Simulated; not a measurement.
# Dy4Pt4Si4, r2SCAN: a self-consistent calculation at fixed positions

Program: an electronic-structure code (development build), plane waves with its own PAW datasets. The cell matches entry 1521735 of the Crystallography Open Database, at 0.997 times its volume per atom.

## Input

Lengths are in Å, energies in eV and positions fractional. Keys for the starting density, mixing and convergence are left out.

```yaml
crystal:
  lattice:
    - [6.94025781, 0.0, 0.0]
    - [0.0, 4.24626309, 0.0]
    - [0.0, 0.0, 7.41073297]
  atoms:
    - { symbol: Dy, position: [0.006, 0.25, 0.6978] }
    - { symbol: Dy, position: [0.494, 0.75, 0.1978] }
    - { symbol: Dy, position: [0.506, 0.25, 0.8022] }
    - { symbol: Dy, position: [0.994, 0.75, 0.3022] }
    - { symbol: Pt, position: [0.193, 0.25, 0.086] }
    - { symbol: Pt, position: [0.307, 0.75, 0.586] }
    - { symbol: Pt, position: [0.693, 0.25, 0.414] }
    - { symbol: Pt, position: [0.807, 0.75, 0.914] }
    - { symbol: Si, position: [0.305, 0.25, 0.431] }
    - { symbol: Si, position: [0.195, 0.75, 0.931] }
    - { symbol: Si, position: [0.805, 0.25, 0.069] }
    - { symbol: Si, position: [0.695, 0.75, 0.569] }
kpoints:
  mp_grid: { grid: [3, 4, 3], shift: [0.0, 0.5, 0.0] }
magnetization:
  spin_polarized: false
scf:
  occupations: { method: fermi_dirac }
  lower_state_search: standard
hamiltonian:
  pseudopotentials: { kind: paw }
  xc: r2scan
basis:
  ecutwfc: 500
```

## Result

- Free energy: -95171.3696 eV per cell, -7930.9475 eV per atom (its zero depends on the PAW datasets)
- Energy extrapolated to zero smearing: -95170.8115 eV per cell
- Valence electrons: 168
- k-points at the start of the run: 8
- Spin: not polarised

Electrons near each atom are the smooth valence density's integral over a sphere (radii in Å: Dy 1.40, Pt 1.40, Si 1.40). The spheres may overlap, only waves up to 11 Å⁻¹ are summed, and the values aren't ionic charges.

| Atom | Electrons |
|---|---|
| Dy 1 | 17.93 |
| Dy 2 | 17.93 |
| Dy 3 | 17.93 |
| Dy 4 | 17.93 |
| Pt 5 | 17.26 |
| Pt 6 | 17.26 |
| Pt 7 | 17.26 |
| Pt 8 | 17.26 |
| Si 9 | 3.65 |
| Si 10 | 3.65 |
| Si 11 | 3.65 |
| Si 12 | 3.65 |

Long-wave Fourier components of the smooth valence density, as its integral over the cell times exp(-iG·r), in electrons:

| h k l | d, Å | Re | Im |
|---|---|---|---|
| 1 0 1 | 5.066 | -0.10 | 0.00 |
| 1 0 -1 | 5.066 | -0.10 | 0.00 |
| 0 0 2 | 3.705 | -17.0 | 0.00 |
| 0 1 1 | 3.684 | 25.1 | 0.00 |
| 0 1 -1 | 3.684 | -25.1 | 0.00 |
| 2 0 0 | 3.470 | 13.4 | 0.00 |
| 1 0 2 | 3.269 | -36.2 | 0.00 |
| 1 0 -2 | 3.269 | 36.2 | 0.00 |
| 1 1 1 | 3.254 | -32.4 | 0.00 |
| 1 1 -1 | 3.254 | -32.4 | 0.00 |
| 1 -1 1 | 3.254 | 32.4 | 0.00 |
| 1 -1 -1 | 3.254 | 32.4 | 0.00 |
| 2 0 1 | 3.143 | -10.3 | 0.00 |
| 2 0 -1 | 3.143 | 10.3 | 0.00 |

This state isn't known to be the ground state.
